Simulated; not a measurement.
# Na2Nb2Ge2O10, PBE: a self-consistent calculation at fixed positions

Program: an electronic-structure code (development build), plane waves with its own PAW datasets. The cell is a known structure type with other elements put in, then strained and with its atoms displaced. It was generated, and needn't be a real material.

## Input

Lengths are in Å, energies in eV and positions fractional. Keys for the starting density, mixing and convergence are left out.

```yaml
crystal:
  lattice:
    - [3.371676, 4.398235, -0.04681]
    - [3.325265, -4.362626, 0.041568]
    - [3.052002, 0.082791, -6.699735]
  atoms:
    - { symbol: Na, position: [0.322941, 0.671817, 0.249423] }
    - { symbol: Na, position: [0.673256, 0.327637, 0.753259] }
    - { symbol: Nb, position: [0.011201, 0.003174, 0.99414] }
    - { symbol: Nb, position: [0.002119, 0.002783, 0.501815] }
    - { symbol: Ge, position: [0.313115, 0.680769, 0.7518] }
    - { symbol: Ge, position: [0.679289, 0.316573, 0.252288] }
    - { symbol: O, position: [0.061755, 0.924211, 0.257221] }
    - { symbol: O, position: [0.931927, 0.064023, 0.746403] }
    - { symbol: O, position: [0.633362, 0.75219, 0.58888] }
    - { symbol: O, position: [0.246588, 0.370533, 0.909845] }
    - { symbol: O, position: [0.348572, 0.237877, 0.414571] }
    - { symbol: O, position: [0.756551, 0.639397, 0.090988] }
    - { symbol: O, position: [0.294958, 0.892955, 0.888115] }
    - { symbol: O, position: [0.109629, 0.705338, 0.606537] }
    - { symbol: O, position: [0.695616, 0.101697, 0.112347] }
    - { symbol: O, position: [0.893884, 0.311157, 0.383181] }
kpoints:
  mp_grid: { grid: [4, 4, 3], shift: [0.5, 0.0, 0.5] }
magnetization:
  spin_polarized: false
scf:
  occupations: { method: fermi_dirac }
  lower_state_search: "off"
hamiltonian:
  pseudopotentials: { kind: paw }
  xc: pbe
basis:
  ecutwfc: 420
```

## Result

- Free energy: -26350.9233 eV per cell, -1646.9327 eV per atom (its zero depends on the PAW datasets)
- Energy extrapolated to zero smearing: -26350.9233 eV per cell
- Valence electrons: 132
- k-points at the start of the run: 24
- Spin: not polarised

Electrons near each atom are the smooth valence density's integral over a sphere (radii in Å: Na 1.40, Nb 1.40, Ge 1.40, O 0.95). The spheres may overlap, only waves up to 11 Å⁻¹ are summed, and the values aren't ionic charges.

| Atom | Electrons |
|---|---|
| Na 1 | 8.39 |
| Na 2 | 8.36 |
| Nb 3 | 12.28 |
| Nb 4 | 12.55 |
| Ge 5 | 15.34 |
| Ge 6 | 15.07 |
| O 7 | 5.80 |
| O 8 | 5.85 |
| O 9 | 5.83 |
| O 10 | 5.87 |
| O 11 | 5.87 |
| O 12 | 5.83 |
| O 13 | 5.90 |
| O 14 | 5.82 |
| O 15 | 5.81 |
| O 16 | 5.82 |

Long-wave Fourier components of the smooth valence density, as its integral over the cell times exp(-iG·r), in electrons:

| h k l | d, Å | Re | Im |
|---|---|---|---|
| 0 0 1 | 6.696 | -0.44 | 0.25 |
| 1 0 0 | 5.005 | 11.6 | -1.43 |
| 0 1 0 | 4.998 | 10.7 | 0.53 |
| 1 0 1 | 4.927 | 12.2 | 0.11 |
| 0 1 1 | 4.842 | -12.6 | 0.53 |
| 1 -1 0 | 4.380 | -0.43 | -0.94 |
| 1 -1 1 | 3.699 | -11.9 | 0.77 |
| 1 -1 -1 | 3.632 | 10.9 | -0.68 |
| 0 1 -1 | 3.492 | 15.1 | -0.41 |
| 1 0 -1 | 3.466 | -16.5 | -0.24 |
| 1 0 2 | 3.389 | 37.1 | -0.24 |
| 0 0 2 | 3.348 | -17.3 | 1.28 |
| 1 1 1 | 3.345 | 0.25 | 1.75 |
| 0 1 2 | 3.335 | 37.2 | -0.32 |

This state isn't known to be the ground state.
